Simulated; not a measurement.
# Mg3Sb2, HSE06: a self-consistent calculation at fixed positions

Program: an electronic-structure code (development build), plane waves with its own PAW datasets. The cell is a known structure type with other elements put in, at an estimated volume, with no exact symmetry. It was generated, and needn't be a real material.

## Input

Lengths are in Å, energies in eV and positions fractional. Keys for the starting density, mixing and convergence are left out.

```yaml
crystal:
  lattice:
    - [4.50428456, -0.02961211, 0.04058457]
    - [-2.27778667, 4.04811738, -0.00758592]
    - [0.06416331, 0.0231967, 7.07847483]
  atoms:
    - { symbol: Mg, position: [0.314598, 0.680086, 0.610889] }
    - { symbol: Mg, position: [0.619813, 0.363707, 0.367072] }
    - { symbol: Sb, position: [0.290307, 0.665311, 0.237385] }
    - { symbol: Sb, position: [0.715508, 0.42468, 0.786137] }
    - { symbol: Mg, position: [0.917298, 0.972255, 0.980785] }
kpoints:
  mp_grid: { grid: [3, 3, 2], shift: [0, 0, 0] }
magnetization:
  spin_polarized: false
scf:
  occupations: { method: fermi_dirac }
hamiltonian:
  pseudopotentials: { kind: paw }
  xc: hse06
basis:
  ecutwfc: 420
```

## Result

The hybrid ran on the mesh above. Its free energy and density were then corrected to a 5×5×3 mesh, by adding the change that a PBE run showed between the two meshes.

- Free energy: -18751.4477 eV per cell, -3750.2895 eV per atom (its zero depends on the PAW datasets)
- Valence electrons: 60
- k-points at the start of the run: 10
- Spin: not polarised

Electrons near each atom are the smooth valence density's integral over a sphere (radii in Å: Mg 1.40, Sb 1.40). The spheres may overlap, only waves up to 11 Å⁻¹ are summed, and the values aren't ionic charges.

| Atom | Electrons |
|---|---|
| Mg 1 | 9.01 |
| Mg 2 | 8.95 |
| Sb 3 | 13.33 |
| Sb 4 | 13.32 |
| Mg 5 | 8.76 |

Long-wave Fourier components of the smooth valence density, as its integral over the cell times exp(-iG·r), in electrons:

| h k l | d, Å | Re | Im |
|---|---|---|---|
| 0 0 1 | 7.077 | 0.00 | -0.12 |
| 0 1 0 | 4.033 | -16.3 | 7.11 |
| 1 -1 0 | 3.954 | -8.64 | -2.16 |
| 1 0 0 | 3.910 | -7.10 | 2.16 |
| 0 0 2 | 3.539 | -11.3 | 4.82 |
| 0 1 1 | 3.514 | 15.1 | -1.63 |
| 0 1 -1 | 3.494 | 6.31 | 0.71 |
| 1 -1 1 | 3.471 | 16.9 | 4.06 |
| 1 0 1 | 3.451 | 0.25 | 10.4 |
| 1 -1 -1 | 3.433 | 2.82 | -0.84 |
| 1 0 -1 | 3.396 | 22.7 | 3.57 |
| 0 1 2 | 2.669 | 30.0 | -3.21 |
| 1 -1 2 | 2.654 | 27.9 | 10.7 |
| 0 1 -2 | 2.651 | 3.31 | 1.66 |

This state isn't known to be the ground state.
